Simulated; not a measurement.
# TmF3Rb, PBE +U: a self-consistent calculation at fixed positions

Program: an electronic-structure code (development build), plane waves with its own PAW datasets. The cell is a known structure type with other elements put in, at an estimated volume. It was generated, and needn't be a real material.

## Input

Lengths are in Å, energies in eV and positions fractional. Keys for the starting density, mixing and convergence are left out.

```yaml
crystal:
  lattice:
    - [4.74047751, 0.0, 0.0]
    - [0.0, 4.74047751, 0.0]
    - [0.0, 0.0, 4.74047751]
  symmetry: { detect: false, time_reversal: true }
  atoms:
    - { symbol: Tm, position: [0.0, 0.0, 0.0], spin: 1.0 }
    - { symbol: F, position: [0.5, 0.0, 0.0] }
    - { symbol: F, position: [0.0, 0.5, 0.0] }
    - { symbol: F, position: [0.0, 0.0, 0.5] }
    - { symbol: Rb, position: [0.5, 0.5, 0.5] }
kpoints:
  mp_grid: { grid: [4, 4, 4], shift: [0.5, 0.5, 0.5] }
magnetization:
  spin_polarized: true
scf:
  occupations: { method: fermi_dirac, width: 0.027 }
hamiltonian:
  pseudopotentials: { kind: paw }
  xc: pbe
  hubbard:
    projectors: all-electron-ortho-atomic
    sites: [{ species: Tm, l: f, u_eff: 4.22 }]
basis:
  ecutwfc: 420
```

## Result

- Free energy: -18611.7844 eV per cell, -3722.3569 eV per atom (its zero depends on the PAW datasets)
- Energy extrapolated to zero smearing: -18611.7843 eV per cell
- Valence electrons: 53
- k-points at the start of the run: 32
- Spin: collinear
- Total spin moment of the cell: about 1.0 μB

Electrons near each atom are the smooth valence density's integral over a sphere (radii in Å: Tm 1.40, F 0.96, Rb 1.40). The spheres may overlap, only waves up to 11 Å⁻¹ are summed, and the values aren't ionic charges. The spin moments are the program's own, from other spheres that don't overlap.

| Atom | Electrons | Spin moment, μB |
|---|---|---|
| Tm 1 | 20.96 | 1.00 |
| F 2 | 6.68 | 0.00 |
| F 3 | 6.68 | 0.00 |
| F 4 | 6.68 | 0.00 |
| Rb 5 | 7.45 | 0.00 |

Eigenvalues of the Hubbard occupation matrices (spin up; spin down):

- Tm 1 4f: 1.00 1.00 1.00 1.00 1.00 1.00 1.00; 0.00 1.00 1.00 1.00 1.00 1.00 1.00

Long-wave Fourier components of the smooth valence density, as its integral over the cell times exp(-iG·r), in electrons:

| h k l | d, Å | Re | Im |
|---|---|---|---|
| 0 0 1 | 4.740 | 19.5 | 0.00 |
| 0 1 0 | 4.740 | 19.5 | 0.00 |
| 1 0 0 | 4.740 | 19.5 | 0.00 |
| 0 1 1 | 3.352 | 15.8 | 0.00 |
| 0 1 -1 | 3.352 | 15.8 | 0.00 |
| 1 0 1 | 3.352 | 15.8 | 0.00 |
| 1 0 -1 | 3.352 | 15.8 | 0.00 |
| 1 1 0 | 3.352 | 15.8 | 0.00 |
| 1 -1 0 | 3.352 | 15.8 | 0.00 |
| 1 1 1 | 2.737 | -4.28 | 0.00 |
| 1 1 -1 | 2.737 | -4.29 | 0.00 |
| 1 -1 1 | 2.737 | -4.28 | 0.00 |
| 1 -1 -1 | 2.737 | -4.28 | 0.00 |
| 0 0 2 | 2.370 | 30.7 | 0.00 |

This state isn't known to be the ground state. An open f shell has many self-consistent states, and a run often ends in a higher one.
